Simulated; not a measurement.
# I4Mo2O8, r2SCAN: a self-consistent calculation at fixed positions

Program: an electronic-structure code (development build), plane waves with its own PAW datasets. The cell is a known structure type with other elements put in, at an estimated volume. It was generated, and needn't be a real material.

## Input

Lengths are in Å, energies in eV and positions fractional. Keys for the starting density, mixing and convergence are left out.

```yaml
crystal:
  lattice:
    - [6.830115, 0.0, 0.0]
    - [-3.415058, 5.915058, 0.0]
    - [0.0, 0.0, 8.832496]
  atoms:
    - { symbol: I, position: [0.0, 0.0, 0.0] }
    - { symbol: I, position: [0.0, 0.0, 0.5] }
    - { symbol: I, position: [0.66667, 0.33333, 0.17374] }
    - { symbol: I, position: [0.33333, 0.66667, 0.82626] }
    - { symbol: Mo, position: [0.66667, 0.33333, 0.6878] }
    - { symbol: Mo, position: [0.33333, 0.66667, 0.3122] }
    - { symbol: O, position: [0.66667, 0.33333, 0.478] }
    - { symbol: O, position: [0.33333, 0.66667, 0.522] }
    - { symbol: O, position: [0.1852, 0.8148, 0.235] }
    - { symbol: O, position: [0.1852, 0.3704, 0.235] }
    - { symbol: O, position: [0.6296, 0.8148, 0.235] }
    - { symbol: O, position: [0.8148, 0.1852, 0.765] }
    - { symbol: O, position: [0.3704, 0.1852, 0.765] }
    - { symbol: O, position: [0.8148, 0.6296, 0.765] }
kpoints:
  mp_grid: { grid: [3, 3, 2], shift: [0.0, 0.0, 0.5] }
magnetization:
  spin_polarized: false
scf:
  occupations: { method: fermi_dirac }
  lower_state_search: "off"
hamiltonian:
  pseudopotentials: { kind: paw }
  xc: r2scan
basis:
  ecutwfc: 500
```

## Result

- Free energy: -44580.6093 eV per cell, -3184.3292 eV per atom (its zero depends on the PAW datasets)
- Energy extrapolated to zero smearing: -44580.2412 eV per cell
- Valence electrons: 144
- k-points at the start of the run: 4
- Spin: not polarised

Electrons near each atom are the smooth valence density's integral over a sphere (radii in Å: I 1.40, Mo 1.40, O 0.95). The spheres may overlap, only waves up to 11 Å⁻¹ are summed, and the values aren't ionic charges.

| Atom | Electrons |
|---|---|
| I 1 | 14.66 |
| I 2 | 14.73 |
| I 3 | 14.76 |
| I 4 | 14.76 |
| Mo 5 | 13.34 |
| Mo 6 | 13.34 |
| O 7 | 5.56 |
| O 8 | 5.56 |
| O 9 | 5.52 |
| O 10 | 5.52 |
| O 11 | 5.52 |
| O 12 | 5.52 |
| O 13 | 5.52 |
| O 14 | 5.52 |

Long-wave Fourier components of the smooth valence density, as its integral over the cell times exp(-iG·r), in electrons:

| h k l | d, Å | Re | Im |
|---|---|---|---|
| 0 0 1 | 8.832 | -3.47 | 0.00 |
| 0 1 0 | 5.915 | -1.43 | 0.00 |
| 1 -1 0 | 5.915 | -1.43 | 0.00 |
| 1 0 0 | 5.915 | -1.43 | 0.00 |
| 0 1 1 | 4.915 | 10.0 | 0.00 |
| 0 1 -1 | 4.915 | -3.59 | 0.00 |
| 1 0 1 | 4.915 | -3.59 | 0.00 |
| 1 0 -1 | 4.915 | 10.0 | 0.00 |
| 1 -1 1 | 4.915 | 10.0 | 0.00 |
| 1 -1 -1 | 4.915 | -3.59 | 0.00 |
| 0 0 2 | 4.416 | -24.2 | 0.00 |
| 0 1 2 | 3.539 | 7.32 | 0.00 |
| 0 1 -2 | 3.539 | 52.0 | 0.00 |
| 1 0 2 | 3.539 | 52.0 | 0.00 |

This state isn't known to be the ground state.
